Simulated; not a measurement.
# Sb4Se16Na12, r2SCAN: a self-consistent calculation at fixed positions

Program: an electronic-structure code (development build), plane waves with its own PAW datasets. The cell is strained, with displaced atoms. It was generated, and needn't be a real material. It carries a charge of +1 e.

## Input

Lengths are in Å, energies in eV and positions fractional. Keys for the starting density, mixing and convergence are left out.

```yaml
crystal:
  lattice:
    - [-3.600717, 11.278436, 3.812997]
    - [3.754044, 3.823341, 11.400731]
    - [3.643237, 3.748808, -3.738464]
  atoms:
    - { symbol: Sb, position: [0.976253, 0.012616, 0.05245] }
    - { symbol: Sb, position: [0.521344, 0.493341, 0.017945] }
    - { symbol: Sb, position: [0.502276, 0.010273, 0.535456] }
    - { symbol: Sb, position: [0.003526, 0.510669, 0.555956] }
    - { symbol: Se, position: [0.991739, 0.225991, 0.246093] }
    - { symbol: Se, position: [0.476765, 0.709785, 0.245974] }
    - { symbol: Se, position: [0.467674, 0.261896, 0.755516] }
    - { symbol: Se, position: [0.982169, 0.677935, 0.689772] }
    - { symbol: Se, position: [0.290848, 0.002683, 0.769079] }
    - { symbol: Se, position: [0.792304, 0.512652, 0.673846] }
    - { symbol: Se, position: [0.821882, 0.969693, 0.156643] }
    - { symbol: Se, position: [0.312768, 0.484032, 0.192433] }
    - { symbol: Se, position: [0.998542, 0.997135, 0.633261] }
    - { symbol: Se, position: [0.497413, 0.497253, 0.547519] }
    - { symbol: Se, position: [0.480284, 0.003929, 0.116674] }
    - { symbol: Se, position: [0.992484, 0.493955, 0.132697] }
    - { symbol: Se, position: [0.70361, 0.304732, 0.986388] }
    - { symbol: Se, position: [0.212519, 0.796115, 0.96628] }
    - { symbol: Se, position: [0.215737, 0.286157, 0.466007] }
    - { symbol: Se, position: [0.698074, 0.811151, 0.511671] }
    - { symbol: Na, position: [0.731639, 0.274694, 0.571802] }
    - { symbol: Na, position: [0.249503, 0.755908, 0.510687] }
    - { symbol: Na, position: [0.247723, 0.265314, 0.990815] }
    - { symbol: Na, position: [0.736355, 0.761502, 0.02137] }
    - { symbol: Na, position: [0.260733, 0.993636, 0.273459] }
    - { symbol: Na, position: [0.746127, 0.511324, 0.274441] }
    - { symbol: Na, position: [0.759226, 0.99436, 0.73446] }
    - { symbol: Na, position: [0.228771, 0.512551, 0.802534] }
    - { symbol: Na, position: [0.018482, 0.219058, 0.783934] }
    - { symbol: Na, position: [0.493653, 0.762796, 0.790395] }
    - { symbol: Na, position: [0.456981, 0.283009, 0.22904] }
    - { symbol: Na, position: [0.978627, 0.73946, 0.278304] }
kpoints:
  mp_grid: { grid: [2, 2, 3], shift: [0.5, 0.0, 0.0] }
magnetization:
  spin_polarized: false
scf:
  occupations: { method: methfessel_paxton, width: 0.013 }
  lower_state_search: "off"
hamiltonian:
  pseudopotentials: { kind: paw }
  xc: r2scan
total_charge: 1
basis:
  ecutwfc: 500
```

## Result

- Free energy: -131534.2186 eV per cell, -4110.4443 eV per atom (its zero depends on the PAW datasets)
- Energy extrapolated to zero smearing: -131534.2187 eV per cell
- Valence electrons: 423
- k-points at the start of the run: 6
- Spin: not polarised

Electrons near each atom are the smooth valence density's integral over a sphere (radii in Å: Sb 1.40, Se 1.40, Na 1.40). The spheres may overlap, only waves up to 11 Å⁻¹ are summed, and the values aren't ionic charges.

| Atom | Electrons |
|---|---|
| Sb 1 | 13.11 |
| Sb 2 | 13.05 |
| Sb 3 | 12.90 |
| Sb 4 | 13.57 |
| Se 5 | 14.80 |
| Se 6 | 14.95 |
| Se 7 | 14.85 |
| Se 8 | 15.67 |
| Se 9 | 14.85 |
| Se 10 | 14.99 |
| Se 11 | 15.22 |
| Se 12 | 14.97 |
| Se 13 | 14.99 |
| Se 14 | 14.79 |
| Se 15 | 14.90 |
| Se 16 | 14.98 |
| Se 17 | 15.15 |
| Se 18 | 14.88 |
| Se 19 | 14.90 |
| Se 20 | 15.02 |
| Na 21 | 8.29 |
| Na 22 | 8.26 |
| Na 23 | 8.25 |
| Na 24 | 8.20 |
| Na 25 | 8.19 |
| Na 26 | 8.23 |
| Na 27 | 8.19 |
| Na 28 | 8.18 |
| Na 29 | 8.18 |
| Na 30 | 8.18 |
| Na 31 | 8.36 |
| Na 32 | 8.20 |

Long-wave Fourier components of the smooth valence density, as the integral over the cell of the density times exp(-iG·r), in electrons:

| h k l | d, Å | Re | Im |
|---|---|---|---|
| 1 1 0 | 10.717 | -4.82 | -1.46 |
| 0 1 0 | 10.602 | -9.29 | -0.28 |
| 1 0 0 | 10.457 | -1.65 | -3.93 |
| 1 2 0 | 6.195 | 2.61 | -12.3 |
| 2 1 0 | 6.107 | -8.46 | 4.81 |
| 0 1 -1 | 6.093 | 12.3 | -16.1 |
| 1 0 1 | 6.091 | -8.59 | -2.73 |
| 1 -1 0 | 6.044 | 15.9 | -5.97 |
| 0 0 1 | 6.008 | 4.88 | 2.06 |
| 2 2 0 | 5.359 | 40.0 | -9.71 |
| 1 -1 1 | 5.306 | 41.1 | -10.5 |
| 0 2 0 | 5.301 | 35.6 | 20.1 |
| 1 1 1 | 5.258 | 31.7 | 9.94 |
| 2 0 0 | 5.228 | 33.3 | 26.5 |

This state isn't known to be the ground state.
